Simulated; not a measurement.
# Sb2Ni2Pr, r2SCAN: a self-consistent calculation at fixed positions

Program: an electronic-structure code (development build), plane waves with its own PAW datasets. The cell is a known structure type with other elements put in, at an estimated volume. It was generated, and needn't be a real material.

## Input

Lengths are in Å, energies in eV and positions fractional. Keys for the starting density, mixing and convergence are left out.

```yaml
crystal:
  lattice:
    - [0.0, 4.282057, 0.0]
    - [4.282057, 0.0, 0.0]
    - [2.141029, 2.141029, -4.928235]
  atoms:
    - { symbol: Sb, position: [0.375, 0.375, 0.25] }
    - { symbol: Sb, position: [0.625, 0.625, 0.75] }
    - { symbol: Ni, position: [0.75, 0.25, 0.5] }
    - { symbol: Ni, position: [0.25, 0.75, 0.5] }
    - { symbol: Pr, position: [0.0, 0.0, 0.0] }
kpoints:
  mp_grid: { grid: [5, 5, 4], shift: [0.5, 0.5, 0.5] }
magnetization:
  spin_polarized: false
scf:
  occupations: { method: gaussian, width: 0.2877 }
  lower_state_search: standard
hamiltonian:
  pseudopotentials: { kind: paw }
  xc: r2scan
basis:
  ecutwfc: 500
```

## Result

- Free energy: -31638.5714 eV per cell, -6327.7143 eV per atom (its zero depends on the PAW datasets)
- Energy extrapolated to zero smearing: -31638.3760 eV per cell
- Valence electrons: 79
- k-points at the start of the run: 30
- Spin: not polarised

Electrons near each atom are the smooth valence density's integral over a sphere (radii in Å: Sb 1.40, Ni 1.38, Pr 1.40). The spheres may overlap, only waves up to 11 Å⁻¹ are summed, and the values aren't ionic charges.

| Atom | Electrons |
|---|---|
| Sb 1 | 13.65 |
| Sb 2 | 13.65 |
| Ni 3 | 17.96 |
| Ni 4 | 17.96 |
| Pr 5 | 10.47 |

Long-wave Fourier components of the smooth valence density, as the integral over the cell of the density times exp(-iG·r), in electrons:

| h k l | d, Å | Re | Im |
|---|---|---|---|
| 0 0 1 | 4.928 | -23.1 | 0.00 |
| 0 1 0 | 3.927 | -7.53 | 0.00 |
| 0 1 1 | 3.927 | -7.53 | 0.00 |
| 1 0 0 | 3.927 | -7.53 | 0.00 |
| 1 0 1 | 3.927 | -7.53 | 0.00 |
| 1 1 1 | 3.028 | -4.03 | 0.00 |
| 1 -1 0 | 3.028 | -4.03 | 0.00 |
| 0 1 2 | 2.607 | 15.5 | 0.00 |
| 1 0 2 | 2.607 | 15.5 | 0.00 |
| 0 1 -1 | 2.607 | 15.5 | 0.00 |
| 1 0 -1 | 2.607 | 15.5 | 0.00 |
| 1 1 0 | 2.580 | 29.6 | 0.00 |
| 1 1 2 | 2.580 | 29.6 | 0.00 |
| 1 -1 1 | 2.580 | 29.6 | 0.00 |

This state isn't known to be the ground state. Spin polarisation was switched off, and a magnetic state may lie much lower.
